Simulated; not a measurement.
# VBe8O9, LDA +U: a self-consistent calculation at fixed positions

Program: an electronic-structure code (development build), plane waves with its own PAW datasets. The cell is a slab in vacuum. It was generated, and needn't be a real material.

## Input

Lengths are in Å, energies in eV and positions fractional. Keys for the starting density, mixing and convergence are left out.

```yaml
crystal:
  lattice:
    - [8.08688649, 0.0, 0.0]
    - [-4.04344325, 7.00344914, 0.0]
    - [0.0, 0.0, 12.0]
  atoms:
    - { symbol: V, position: [0.0, 0.0, 0.5], spin: 1.0 }
    - { symbol: Be, position: [0.0, 0.333333333, 0.5] }
    - { symbol: Be, position: [0.0, 0.666666667, 0.5] }
    - { symbol: Be, position: [0.333333333, 0.0, 0.5] }
    - { symbol: Be, position: [0.333333333, 0.333333333, 0.5] }
    - { symbol: Be, position: [0.333333333, 0.666666667, 0.5] }
    - { symbol: Be, position: [0.666666667, 0.0, 0.5] }
    - { symbol: Be, position: [0.666666667, 0.333333333, 0.5] }
    - { symbol: Be, position: [0.666666667, 0.666666667, 0.5] }
    - { symbol: O, position: [0.110101387, 0.220202774, 0.5] }
    - { symbol: O, position: [0.111111111, 0.555555556, 0.5] }
    - { symbol: O, position: [0.110101387, 0.889898613, 0.5] }
    - { symbol: O, position: [0.444444444, 0.222222222, 0.5] }
    - { symbol: O, position: [0.444444444, 0.555555556, 0.5] }
    - { symbol: O, position: [0.444444444, 0.888888889, 0.5] }
    - { symbol: O, position: [0.777777778, 0.222222222, 0.5] }
    - { symbol: O, position: [0.777777778, 0.555555556, 0.5] }
    - { symbol: O, position: [0.779797226, 0.889898613, 0.5] }
kpoints:
  mp_grid: { grid: [3, 3, 1], shift: [0.0, 0.0, 0.0] }
magnetization:
  spin_polarized: true
scf:
  occupations: { method: gaussian, width: 0.0741 }
hamiltonian:
  pseudopotentials: { kind: paw }
  xc: lda
  hubbard:
    projectors: all-electron-ortho-atomic
    sites: [{ species: V, l: d, u_eff: 3.42 }]
basis:
  ecutwfc: 420
total_charge: 2
```

## Result

- Free energy: -8571.7466 eV per cell, -476.2081 eV per atom (its zero depends on the PAW datasets)
- Energy extrapolated to zero smearing: -8571.7466 eV per cell
- Valence electrons: 81
- k-points at the start of the run: 3
- Spin: collinear
- Total spin moment of the cell: about 1.0 μB

Electrons near each atom are the smooth valence density's integral over a sphere (radii in Å: V 1.40, Be 1.31, O 0.95). The spheres may overlap, only waves up to 11 Å⁻¹ are summed, and the values aren't ionic charges. The spin moments are the program's own, from other spheres that don't overlap.

| Atom | Electrons | Spin moment, μB |
|---|---|---|
| V 1 | 16.18 | 0.50 |
| Be 2 | 4.43 | 0.00 |
| Be 3 | 4.43 | 0.00 |
| Be 4 | 4.43 | 0.00 |
| Be 5 | 4.43 | 0.00 |
| Be 6 | 4.50 | 0.00 |
| Be 7 | 4.43 | 0.00 |
| Be 8 | 4.43 | 0.00 |
| Be 9 | 4.43 | 0.00 |
| O 10 | 6.09 | -0.02 |
| O 11 | 5.87 | 0.00 |
| O 12 | 6.09 | -0.02 |
| O 13 | 5.87 | 0.00 |
| O 14 | 5.87 | 0.00 |
| O 15 | 5.87 | 0.00 |
| O 16 | 5.87 | 0.00 |
| O 17 | 5.87 | 0.00 |
| O 18 | 6.09 | -0.02 |

Eigenvalues of the Hubbard occupation matrices (spin up; spin down):

- V 1 3d: 0.24 0.24 0.36 0.36 0.90; 0.14 0.21 0.21 0.34 0.34

Long-wave Fourier components of the smooth valence density, as its integral over the cell times exp(-iG·r), in electrons:

| h k l | d, Å | Re | Im |
|---|---|---|---|
| 0 0 1 | 12.000 | -78.7 | 0.00 |
| 0 1 0 | 7.003 | 9.76 | -0.10 |
| 1 0 0 | 7.003 | 9.76 | 0.10 |
| 1 -1 0 | 7.003 | 9.76 | -0.10 |
| 0 1 1 | 6.049 | -9.58 | 0.09 |
| 0 1 -1 | 6.049 | -9.58 | 0.09 |
| 1 0 1 | 6.049 | -9.58 | -0.09 |
| 1 0 -1 | 6.049 | -9.58 | -0.09 |
| 1 -1 1 | 6.049 | -9.58 | 0.09 |
| 1 -1 -1 | 6.049 | -9.58 | 0.09 |
| 0 0 2 | 6.000 | 72.5 | 0.00 |
| 0 1 2 | 4.556 | 9.07 | -0.08 |
| 0 1 -2 | 4.556 | 9.07 | -0.08 |
| 1 0 2 | 4.556 | 9.07 | 0.08 |

This state isn't known to be the ground state.
